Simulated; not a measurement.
# ZrB12, PBE: a self-consistent calculation at fixed positions

Program: an electronic-structure code (development build), plane waves with its own PAW datasets. The cell is strained, with displaced atoms. It was generated, and needn't be a real material.

## Input

Lengths are in Å, energies in eV and positions fractional. Keys for the starting density, mixing and convergence are left out.

```yaml
crystal:
  lattice:
    - [-0.070346, 3.679919, 3.762916]
    - [3.56975, 0.003491, 3.689079]
    - [3.742656, 3.778988, -0.169414]
  atoms:
    - { symbol: Zr, position: [0.99749, 0.993082, 0.973985] }
    - { symbol: B, position: [0.814178, 0.512164, 0.507973] }
    - { symbol: B, position: [0.828563, 0.516091, 0.164309] }
    - { symbol: B, position: [0.50721, 0.855992, 0.184164] }
    - { symbol: B, position: [0.481908, 0.847608, 0.507814] }
    - { symbol: B, position: [0.175357, 0.488509, 0.496778] }
    - { symbol: B, position: [0.493781, 0.191639, 0.471952] }
    - { symbol: B, position: [0.528431, 0.118903, 0.862597] }
    - { symbol: B, position: [0.191905, 0.491624, 0.832647] }
    - { symbol: B, position: [0.148368, 0.866578, 0.52168] }
    - { symbol: B, position: [0.494683, 0.497822, 0.812607] }
    - { symbol: B, position: [0.496663, 0.490931, 0.174483] }
    - { symbol: B, position: [0.828313, 0.191356, 0.514596] }
kpoints:
  mp_grid: { grid: [4, 4, 4], shift: [0.0, 0.5, 0.5] }
magnetization:
  spin_polarized: false
scf:
  occupations: { method: fermi_dirac, width: 0.0119 }
  lower_state_search: "off"
hamiltonian:
  pseudopotentials: { kind: paw }
  xc: pbe
basis:
  ecutwfc: 420
```

## Result

- Free energy: -6054.3451 eV per cell, -465.7189 eV per atom (its zero depends on the PAW datasets)
- Energy extrapolated to zero smearing: -6054.3448 eV per cell
- Valence electrons: 48
- k-points at the start of the run: 32
- Spin: not polarised

Electrons near each atom are the smooth valence density's integral over a sphere (radii in Å: Zr 1.40, B 1.15). The spheres may overlap, only waves up to 11 Å⁻¹ are summed, and the values aren't ionic charges.

| Atom | Electrons |
|---|---|
| Zr 1 | 10.01 |
| B 2 | 3.64 |
| B 3 | 3.32 |
| B 4 | 3.58 |
| B 5 | 3.73 |
| B 6 | 3.41 |
| B 7 | 3.58 |
| B 8 | 3.39 |
| B 9 | 3.43 |
| B 10 | 3.40 |
| B 11 | 3.63 |
| B 12 | 3.37 |
| B 13 | 3.61 |

Long-wave Fourier components of the smooth valence density, as its integral over the cell times exp(-iG·r), in electrons:

| h k l | d, Å | Re | Im |
|---|---|---|---|
| 0 0 1 | 4.490 | 1.68 | 1.44 |
| 1 0 0 | 4.335 | 1.48 | 0.29 |
| 1 1 1 | 4.230 | 1.94 | 4.07 |
| 0 1 0 | 4.222 | 2.61 | -0.08 |
| 1 1 0 | 3.804 | 7.14 | 0.54 |
| 1 0 1 | 3.726 | 7.18 | 2.16 |
| 0 1 1 | 3.685 | 7.01 | 1.81 |
| 1 0 -1 | 2.736 | 1.67 | -1.07 |
| 0 1 -1 | 2.694 | 2.49 | -0.34 |
| 1 1 2 | 2.655 | 0.43 | 1.23 |
| 2 1 1 | 2.630 | 1.53 | 0.52 |
| 1 -1 0 | 2.586 | 1.92 | -0.25 |
| 1 2 1 | 2.565 | 0.76 | 1.64 |
| 1 1 -1 | 2.347 | 6.00 | -0.48 |

This state isn't known to be the ground state.
